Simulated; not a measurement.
# As3F, r2SCAN: a self-consistent calculation at fixed positions

Program: an electronic-structure code (development build), plane waves with its own PAW datasets. The cell is a known structure type with other elements put in, at an estimated volume. It was generated, and needn't be a real material.

## Input

Lengths are in Å, energies in eV and positions fractional. Keys for the starting density, mixing and convergence are left out.

```yaml
crystal:
  lattice:
    - [4.190122, 0.0, 0.0]
    - [0.0, 4.190122, 0.0]
    - [0.0, 0.0, 4.190122]
  atoms:
    - { symbol: As, position: [0.0, 0.5, 0.5] }
    - { symbol: As, position: [0.5, 0.0, 0.5] }
    - { symbol: As, position: [0.5, 0.5, 0.0] }
    - { symbol: F, position: [0.0, 0.0, 0.0] }
kpoints:
  mp_grid: { grid: [4, 4, 4], shift: [0.5, 0.5, 0.5] }
magnetization:
  spin_polarized: false
scf:
  occupations: { method: fermi_dirac }
  lower_state_search: "off"
hamiltonian:
  pseudopotentials: { kind: paw }
  xc: r2scan
basis:
  ecutwfc: 500
```

## Result

- Free energy: -15400.2493 eV per cell, -3850.0623 eV per atom (its zero depends on the PAW datasets)
- Energy extrapolated to zero smearing: -15400.2123 eV per cell
- Valence electrons: 52
- k-points at the start of the run: 4
- Spin: not polarised

Electrons near each atom are the smooth valence density's integral over a sphere (radii in Å: As 1.40, F 0.96). The spheres may overlap, only waves up to 11 Å⁻¹ are summed, and the values aren't ionic charges.

| Atom | Electrons |
|---|---|
| As 1 | 13.61 |
| As 2 | 13.61 |
| As 3 | 13.61 |
| F 4 | 6.65 |

Long-wave Fourier components of the smooth valence density, as its integral over the cell times exp(-iG·r), in electrons:

| h k l | d, Å | Re | Im |
|---|---|---|---|
| 0 0 1 | 4.190 | -5.51 | 0.00 |
| 0 1 0 | 4.190 | -5.51 | 0.00 |
| 1 0 0 | 4.190 | -5.51 | 0.00 |
| 0 1 1 | 2.963 | -4.31 | 0.00 |
| 0 1 -1 | 2.963 | -4.31 | 0.00 |
| 1 0 1 | 2.963 | -4.31 | 0.00 |
| 1 0 -1 | 2.963 | -4.31 | 0.00 |
| 1 1 0 | 2.963 | -4.31 | 0.00 |
| 1 -1 0 | 2.963 | -4.31 | 0.00 |
| 1 1 1 | 2.419 | 30.3 | 0.00 |
| 1 1 -1 | 2.419 | 30.3 | 0.00 |
| 1 -1 1 | 2.419 | 30.3 | 0.00 |
| 1 -1 -1 | 2.419 | 30.3 | 0.00 |
| 0 0 2 | 2.095 | 26.6 | 0.00 |

This state isn't known to be the ground state.
